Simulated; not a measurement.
# Bi2Li6, a composed functional: a self-consistent calculation at fixed positions

Program: an electronic-structure code (development build), plane waves with its own PAW datasets. The cell is a known structure type with other elements put in, at an estimated volume. It was generated, and needn't be a real material.

## Input

Lengths are in Å, energies in eV and positions fractional. Keys for the starting density, mixing and convergence are left out.

```yaml
crystal:
  lattice:
    - [4.877451, 0.0, 0.0]
    - [-2.438725, 4.224, 0.0]
    - [0.0, 0.0, 8.643867]
  atoms:
    - { symbol: Bi, position: [0.3333, 0.6667, 0.25] }
    - { symbol: Bi, position: [0.6666, 0.3333, 0.75] }
    - { symbol: Li, position: [0.0, 0.0, 0.25] }
    - { symbol: Li, position: [0.0, 0.0, 0.75] }
    - { symbol: Li, position: [0.3333, 0.6667, 0.583] }
    - { symbol: Li, position: [0.6666, 0.3333, 0.083] }
    - { symbol: Li, position: [0.3333, 0.6667, 0.917] }
    - { symbol: Li, position: [0.6667, 0.3334, 0.417] }
kpoints:
  mp_grid: { grid: [3, 3, 1], shift: [0, 0, 0] }
magnetization:
  spin_polarized: false
scf:
  occupations: { method: fermi_dirac }
hamiltonian:
  pseudopotentials: { kind: paw }
  xc:
    exchange: pbe
    correlation: pbe
    exx: { coeff: 0.416, omega: 0.156 }
basis:
  ecutwfc: 420
```

## Result

The hybrid ran on the mesh above. Its free energy and density were then corrected to a 4×4×2 mesh, by adding the change that a PBE run showed between the two meshes.

- Free energy: -26039.7898 eV per cell, -3254.9737 eV per atom (its zero depends on the PAW datasets)
- Valence electrons: 48
- k-points at the start of the run: 5
- Spin: not polarised

Electrons near each atom are the smooth valence density's integral over a sphere (radii in Å: Bi 1.40, Li 1.40). The spheres may overlap, only waves up to 11 Å⁻¹ are summed, and the values aren't ionic charges.

| Atom | Electrons |
|---|---|
| Bi 1 | 13.01 |
| Bi 2 | 13.01 |
| Li 3 | 2.61 |
| Li 4 | 2.61 |
| Li 5 | 2.49 |
| Li 6 | 2.49 |
| Li 7 | 2.49 |
| Li 8 | 2.49 |

Long-wave Fourier components of the smooth valence density, as the integral over the cell of the density times exp(-iG·r), in electrons:

| h k l | d, Å | Re | Im |
|---|---|---|---|
| 0 0 2 | 4.322 | -21.9 | 0.00 |
| 0 1 0 | 4.224 | -10.8 | 0.00 |
| 1 0 0 | 4.224 | -10.8 | 0.00 |
| 1 -1 0 | 4.224 | -10.8 | 0.00 |
| 0 1 1 | 3.795 | 13.7 | 0.00 |
| 0 1 -1 | 3.795 | -13.7 | 0.00 |
| 1 0 1 | 3.795 | -13.7 | -0.01 |
| 1 0 -1 | 3.795 | 13.7 | 0.00 |
| 1 -1 1 | 3.795 | 13.6 | 0.00 |
| 1 -1 -1 | 3.795 | -13.6 | 0.00 |
| 0 1 2 | 3.021 | 2.40 | 0.00 |
| 0 1 -2 | 3.021 | 2.40 | 0.00 |
| 1 0 2 | 3.021 | 2.40 | 0.00 |
| 1 0 -2 | 3.021 | 2.40 | 0.00 |

This state isn't known to be the ground state.
